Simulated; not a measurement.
# OCPH5, a composed functional: a self-consistent calculation at fixed positions

Program: an electronic-structure code (development build), plane waves with its own PAW datasets. The system is an isolated atom, molecule or cluster in a periodic box.

## Input

Lengths are in Å, energies in eV and positions fractional. Keys for the starting density, mixing and convergence are left out.

```yaml
crystal:
  lattice:
    - [12.79776, 0.0, 0.0]
    - [0.0, 14.000376, 0.0]
    - [0.0, 0.0, 13.813167]
  atoms:
    - { symbol: O, position: [0.459235481, 0.527279638, 0.475065363] }
    - { symbol: C, position: [0.506791345, 0.550805213, 0.563351599] }
    - { symbol: P, position: [0.490946447, 0.412608606, 0.440050152] }
    - { symbol: H, position: [0.461693796, 0.499957327, 0.621723386] }
    - { symbol: H, position: [0.591709934, 0.537583738, 0.563156949] }
    - { symbol: H, position: [0.482654318, 0.626781575, 0.585857607] }
    - { symbol: H, position: [0.432872542, 0.373218425, 0.526105573] }
    - { symbol: H, position: [0.408290066, 0.40678687, 0.378276614] }
kpoints:
  mp_grid: { grid: [1, 1, 1], shift: [0.0, 0.0, 0.0] }
magnetization:
  spin_polarized: false
scf:
  occupations: { method: fixed }
  lower_state_search: "off"
hamiltonian:
  pseudopotentials: { kind: paw }
  xc: { exchange: b88, correlation: lda }
basis:
  ecutwfc: 420
```

## Result

- Free energy: -1690.3139 eV per cell, -211.2892 eV per atom (its zero depends on the PAW datasets)
- Valence electrons: 20
- k-points at the start of the run: 1
- Spin: not polarised

Electrons near each atom are the smooth valence density's integral over a sphere (radii in Å: O 0.95, C 1.06, P 1.39, H 0.66). The spheres may overlap, only waves up to 11 Å⁻¹ are summed, and the values aren't ionic charges.

| Atom | Electrons |
|---|---|
| O 1 | 5.92 |
| C 2 | 4.60 |
| P 3 | 5.30 |
| H 4 | 0.77 |
| H 5 | 0.88 |
| H 6 | 0.82 |
| H 7 | 0.71 |
| H 8 | 0.81 |

Long-wave Fourier components of the smooth valence density, as its integral over the cell times exp(-iG·r), in electrons:

| h k l | d, Å | Re | Im |
|---|---|---|---|
| 0 1 0 | 14.000 | -17.7 | -0.54 |
| 0 0 1 | 13.813 | -18.0 | -0.17 |
| 1 0 0 | 12.798 | -18.7 | -2.35 |
| 0 1 1 | 9.833 | 14.2 | 0.40 |
| 0 1 -1 | 9.833 | 17.8 | 0.32 |
| 1 1 0 | 9.446 | 16.1 | 2.41 |
| 1 -1 0 | 9.446 | 17.1 | 1.69 |
| 1 0 1 | 9.388 | 16.2 | 2.17 |
| 1 0 -1 | 9.388 | 17.5 | 2.04 |
| 1 1 1 | 7.797 | -12.3 | -1.94 |
| 1 1 -1 | 7.797 | -16.8 | -2.20 |
| 1 -1 1 | 7.797 | -16.4 | -1.68 |
| 1 -1 -1 | 7.797 | -14.3 | -1.56 |
| 0 2 0 | 7.000 | 12.2 | 0.00 |

This state isn't known to be the ground state.
